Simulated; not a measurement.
# Ba2Sb4, PBEsol: a self-consistent calculation at fixed positions

Program: an electronic-structure code (development build), plane waves with its own PAW datasets. The cell matches entry 8100903 of the Crystallography Open Database, at 1.005 times its volume per atom.

## Input

Lengths are in Å, energies in eV and positions fractional. Keys for the starting density, mixing and convergence are left out.

```yaml
crystal:
  lattice:
    - [5.184466, 0.0, 0.0]
    - [0.0, 4.363204, 0.0]
    - [-1.891957, 0.0, 9.253788]
  atoms:
    - { symbol: Ba, position: [0.41978, 0.25, 0.2847] }
    - { symbol: Ba, position: [0.58022, 0.75, 0.7153] }
    - { symbol: Sb, position: [0.82881, 0.25, 0.02234] }
    - { symbol: Sb, position: [0.17119, 0.75, 0.97766] }
    - { symbol: Sb, position: [0.0391, 0.25, 0.6047] }
    - { symbol: Sb, position: [0.9609, 0.75, 0.3953] }
kpoints:
  mp_grid: { grid: [4, 4, 2], shift: [0.5, 0.0, 0.0] }
magnetization:
  spin_polarized: false
scf:
  occupations: { method: gaussian, width: 0.0242 }
  lower_state_search: "off"
hamiltonian:
  pseudopotentials: { kind: paw }
  xc: pbesol
basis:
  ecutwfc: 420
```

## Result

- Free energy: -37362.1506 eV per cell, -6227.0251 eV per atom (its zero depends on the PAW datasets)
- Energy extrapolated to zero smearing: -37362.1506 eV per cell
- Valence electrons: 80
- k-points at the start of the run: 12
- Spin: not polarised

Electrons near each atom are the smooth valence density's integral over a sphere (radii in Å: Ba 1.40, Sb 1.40). The spheres may overlap, only waves up to 11 Å⁻¹ are summed, and the values aren't ionic charges.

| Atom | Electrons |
|---|---|
| Ba 1 | 7.37 |
| Ba 2 | 7.37 |
| Sb 3 | 13.07 |
| Sb 4 | 13.07 |
| Sb 5 | 13.11 |
| Sb 6 | 13.11 |

Long-wave Fourier components of the smooth valence density, as its integral over the cell times exp(-iG·r), in electrons:

| h k l | d, Å | Re | Im |
|---|---|---|---|
| 0 0 1 | 9.254 | 1.83 | 0.00 |
| 1 0 0 | 5.079 | 23.8 | 0.00 |
| 1 0 -1 | 4.885 | -5.25 | 0.00 |
| 0 0 2 | 4.627 | 17.3 | 0.00 |
| 1 0 1 | 4.118 | -3.59 | 0.00 |
| 0 1 1 | 3.946 | 0.31 | 0.00 |
| 0 1 -1 | 3.946 | -0.31 | 0.00 |
| 1 0 -2 | 3.823 | 20.4 | 0.00 |
| 1 1 0 | 3.310 | 8.42 | 0.00 |
| 1 -1 0 | 3.310 | -8.42 | 0.00 |
| 1 1 -1 | 3.254 | 4.43 | 0.00 |
| 1 -1 -1 | 3.254 | -4.43 | 0.00 |
| 0 1 2 | 3.174 | -20.1 | 0.00 |
| 0 1 -2 | 3.174 | 20.1 | 0.00 |

This state isn't known to be the ground state.
